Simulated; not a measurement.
# Cl8Li6Co, r2SCAN: a self-consistent calculation at fixed positions

Program: an electronic-structure code (development build), plane waves with its own PAW datasets. The cell is strained, with displaced atoms. It was generated, and needn't be a real material.

## Input

Lengths are in Å, energies in eV and positions fractional. Keys for the starting density, mixing and convergence are left out.

```yaml
crystal:
  lattice:
    - [-0.058232, 4.831675, 5.057683]
    - [4.894371, -0.187494, 5.186944]
    - [4.803193, 4.869759, -0.096316]
  atoms:
    - { symbol: Cl, position: [0.797295, 0.214146, 0.251637] }
    - { symbol: Cl, position: [0.214859, 0.744389, 0.273118] }
    - { symbol: Cl, position: [0.25768, 0.74917, 0.787535] }
    - { symbol: Cl, position: [0.745316, 0.221202, 0.830861] }
    - { symbol: Cl, position: [0.259676, 0.233648, 0.760785] }
    - { symbol: Cl, position: [0.723004, 0.777996, 0.219292] }
    - { symbol: Cl, position: [0.209833, 0.272881, 0.259772] }
    - { symbol: Cl, position: [0.784426, 0.759848, 0.725406] }
    - { symbol: Li, position: [0.503035, 0.080045, 0.917803] }
    - { symbol: Li, position: [0.527867, 0.012305, 0.467208] }
    - { symbol: Li, position: [0.983042, 0.534966, 0.514751] }
    - { symbol: Li, position: [0.999716, 0.534952, 0.964235] }
    - { symbol: Li, position: [0.479309, 0.453697, 0.012195] }
    - { symbol: Li, position: [0.012999, 0.991469, 0.533018] }
    - { symbol: Co, position: [0.971237, 0.975291, 0.012867] }
kpoints:
  mp_grid: { grid: [3, 3, 3], shift: [0.5, 0.0, 0.0] }
magnetization:
  spin_polarized: false
scf:
  occupations: { method: fermi_dirac }
  lower_state_search: "off"
hamiltonian:
  pseudopotentials: { kind: paw }
  xc: r2scan
basis:
  ecutwfc: 500
```

## Result

- Free energy: -15054.7352 eV per cell, -1003.6490 eV per atom (its zero depends on the PAW datasets)
- Energy extrapolated to zero smearing: -15054.6505 eV per cell
- Valence electrons: 91
- k-points at the start of the run: 14
- Spin: not polarised

Electrons near each atom are the smooth valence density's integral over a sphere (radii in Å: Cl 1.28, Li 1.40, Co 1.39). The spheres may overlap, only waves up to 11 Å⁻¹ are summed, and the values aren't ionic charges.

| Atom | Electrons |
|---|---|
| Cl 1 | 6.29 |
| Cl 2 | 6.27 |
| Cl 3 | 6.34 |
| Cl 4 | 6.50 |
| Cl 5 | 6.32 |
| Cl 6 | 6.31 |
| Cl 7 | 6.31 |
| Cl 8 | 6.36 |
| Li 9 | 3.42 |
| Li 10 | 2.76 |
| Li 11 | 3.03 |
| Li 12 | 2.92 |
| Li 13 | 3.15 |
| Li 14 | 2.85 |
| Co 15 | 16.84 |

Long-wave Fourier components of the smooth valence density, as its integral over the cell times exp(-iG·r), in electrons:

| h k l | d, Å | Re | Im |
|---|---|---|---|
| 0 1 0 | 5.921 | 18.5 | 1.77 |
| 0 0 1 | 5.774 | 18.6 | -0.38 |
| 1 0 0 | 5.728 | 19.1 | 2.74 |
| 1 1 1 | 5.633 | 15.9 | 3.99 |
| 1 1 0 | 5.167 | 9.58 | 11.2 |
| 1 0 1 | 4.939 | 10.4 | 0.92 |
| 0 1 1 | 4.876 | 10.3 | -1.39 |
| 0 1 -1 | 3.652 | 9.87 | -0.67 |
| 1 2 1 | 3.556 | 9.25 | 4.80 |
| 1 0 -1 | 3.536 | 8.06 | 6.28 |
| 1 -1 0 | 3.524 | 9.93 | 1.87 |
| 2 1 1 | 3.493 | 8.28 | 1.08 |
| 1 1 2 | 3.419 | 11.0 | 7.66 |
| 1 2 0 | 3.139 | 11.2 | 6.07 |

This state isn't known to be the ground state.
